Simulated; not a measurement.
# In2Te2Ag2, a composed functional: a self-consistent calculation at fixed positions

Program: an electronic-structure code (development build), plane waves with its own PAW datasets. The cell is a known structure type with other elements put in, then strained and with its atoms displaced. It was generated, and needn't be a real material.

## Input

Lengths are in Å, energies in eV and positions fractional. Keys for the starting density, mixing and convergence are left out.

```yaml
crystal:
  lattice:
    - [4.150501, -0.075807, 0.112242]
    - [-0.075807, 4.066126, 0.011358]
    - [0.2354, 0.023821, 9.02856]
  atoms:
    - { symbol: In, position: [0.979808, 0.970077, 0.006262] }
    - { symbol: In, position: [0.491942, 0.51252, 0.006421] }
    - { symbol: Te, position: [0.014978, 0.466945, 0.611558] }
    - { symbol: Te, position: [0.484096, 0.976064, 0.356731] }
    - { symbol: Ag, position: [0.990299, 0.495263, 0.270759] }
    - { symbol: Ag, position: [0.492222, 0.007569, 0.7278] }
kpoints:
  mp_grid: { grid: [3, 3, 1], shift: [0, 0, 0] }
magnetization:
  spin_polarized: false
scf:
  occupations: { method: fermi_dirac, width: 0.0284 }
hamiltonian:
  pseudopotentials: { kind: paw }
  xc: { preset: r2scan0, exx: 0.098 }
basis:
  ecutwfc: 500
```

## Result

The hybrid ran on the mesh above. Its free energy and density were then corrected to a 4×5×2 mesh, by adding the change that an r2SCAN run showed between the two meshes.

- Free energy: -40419.5884 eV per cell, -6736.5981 eV per atom (its zero depends on the PAW datasets)
- Valence electrons: 96
- k-points at the start of the run: 5
- Spin: not polarised

Electrons near each atom are the smooth valence density's integral over a sphere (radii in Å: In 1.40, Te 1.40, Ag 1.40). The spheres may overlap, only waves up to 11 Å⁻¹ are summed, and the values aren't ionic charges.

| Atom | Electrons |
|---|---|
| In 1 | 11.47 |
| In 2 | 11.48 |
| Te 3 | 13.99 |
| Te 4 | 13.99 |
| Ag 5 | 18.00 |
| Ag 6 | 17.92 |

Long-wave Fourier components of the smooth valence density, as its integral over the cell times exp(-iG·r), in electrons:

| h k l | d, Å | Re | Im |
|---|---|---|---|
| 0 0 1 | 9.019 | -1.46 | -3.04 |
| 0 0 2 | 4.509 | -11.2 | -2.03 |
| 1 0 0 | 4.144 | -0.06 | -1.38 |
| 0 1 0 | 4.064 | -0.05 | 0.67 |
| 1 0 1 | 3.844 | -0.12 | -10.7 |
| 0 1 1 | 3.715 | 4.32 | 16.2 |
| 0 1 -1 | 3.696 | -1.91 | -9.77 |
| 1 0 -1 | 3.692 | -2.90 | 14.8 |
| 1 0 2 | 3.136 | 3.44 | -11.5 |
| 0 1 2 | 3.029 | -6.93 | 13.8 |
| 0 1 -2 | 3.009 | -0.52 | -9.04 |
| 0 0 3 | 3.006 | 38.3 | 2.43 |
| 1 0 -2 | 2.973 | 3.85 | 12.0 |
| 1 -1 0 | 2.957 | -28.3 | 2.09 |

This state isn't known to be the ground state.
